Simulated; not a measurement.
# ZrSnRh, PBE: a self-consistent calculation at fixed positions

Program: an electronic-structure code (development build), plane waves with its own PAW datasets. The cell is a known structure type with other elements put in, at an estimated volume. It was generated, and needn't be a real material.

## Input

Lengths are in Å, energies in eV and positions fractional. Keys for the starting density, mixing and convergence are left out.

```yaml
crystal:
  lattice:
    - [0.0, 3.13518852, 3.13518852]
    - [3.13518852, 0.0, 3.13518852]
    - [3.13518852, 3.13518852, 0.0]
  atoms:
    - { symbol: Zr, position: [0.0, 0.0, 0.0] }
    - { symbol: Sn, position: [0.25, 0.25, 0.25] }
    - { symbol: Rh, position: [0.5, 0.5, 0.5], spin: 1, spin_axis: [1.0, 0.0, 0.0] }
kpoints:
  mp_grid: { grid: [5, 5, 5], shift: [0.0, 0.0, 0.0] }
magnetization:
  noncollinear: true
  spin_orbit: false
  spin_spiral: { q: [0.0, 0.0, 0.0] }
scf:
  occupations: { method: fermi_dirac }
hamiltonian:
  pseudopotentials: { kind: paw }
  xc: pbe
basis:
  ecutwfc: 420
```

## Result

- Free energy: -16611.1515 eV per cell, -5537.0505 eV per atom (its zero depends on the PAW datasets)
- Energy extrapolated to zero smearing: -16611.1226 eV per cell
- Valence electrons: 43
- k-points at the start of the run: 10
- Spin: spinor wavefunctions, with every site's spin moment under 0.01 μB

Electrons near each atom are the smooth valence density's integral over a sphere (radii in Å: Zr 1.40, Sn 1.40, Rh 1.40). The spheres may overlap, only waves up to 11 Å⁻¹ are summed, and the values aren't ionic charges.

| Atom | Electrons |
|---|---|
| Zr 1 | 10.08 |
| Sn 2 | 12.79 |
| Rh 3 | 16.24 |

Long-wave Fourier components of the smooth valence density, as the integral over the cell of the density times exp(-iG·r), in electrons:

| h k l | d, Å | Re | Im |
|---|---|---|---|
| 0 0 1 | 3.620 | -5.18 | -9.41 |
| 0 1 0 | 3.620 | -5.18 | -9.41 |
| 1 0 0 | 3.620 | -5.18 | -9.41 |
| 1 1 1 | 3.620 | -5.18 | 9.41 |
| 0 1 1 | 3.135 | 8.74 | 0.00 |
| 1 0 1 | 3.135 | 8.74 | 0.00 |
| 1 1 0 | 3.135 | 8.74 | 0.00 |
| 0 1 -1 | 2.217 | 17.5 | 0.00 |
| 1 0 -1 | 2.217 | 17.5 | 0.00 |
| 1 1 2 | 2.217 | 17.5 | 0.00 |
| 1 2 1 | 2.217 | 17.5 | 0.00 |
| 1 -1 0 | 2.217 | 17.5 | 0.00 |
| 2 1 1 | 2.217 | 17.5 | 0.00 |
| 0 1 2 | 1.891 | -3.21 | 4.73 |

This state isn't known to be the ground state.
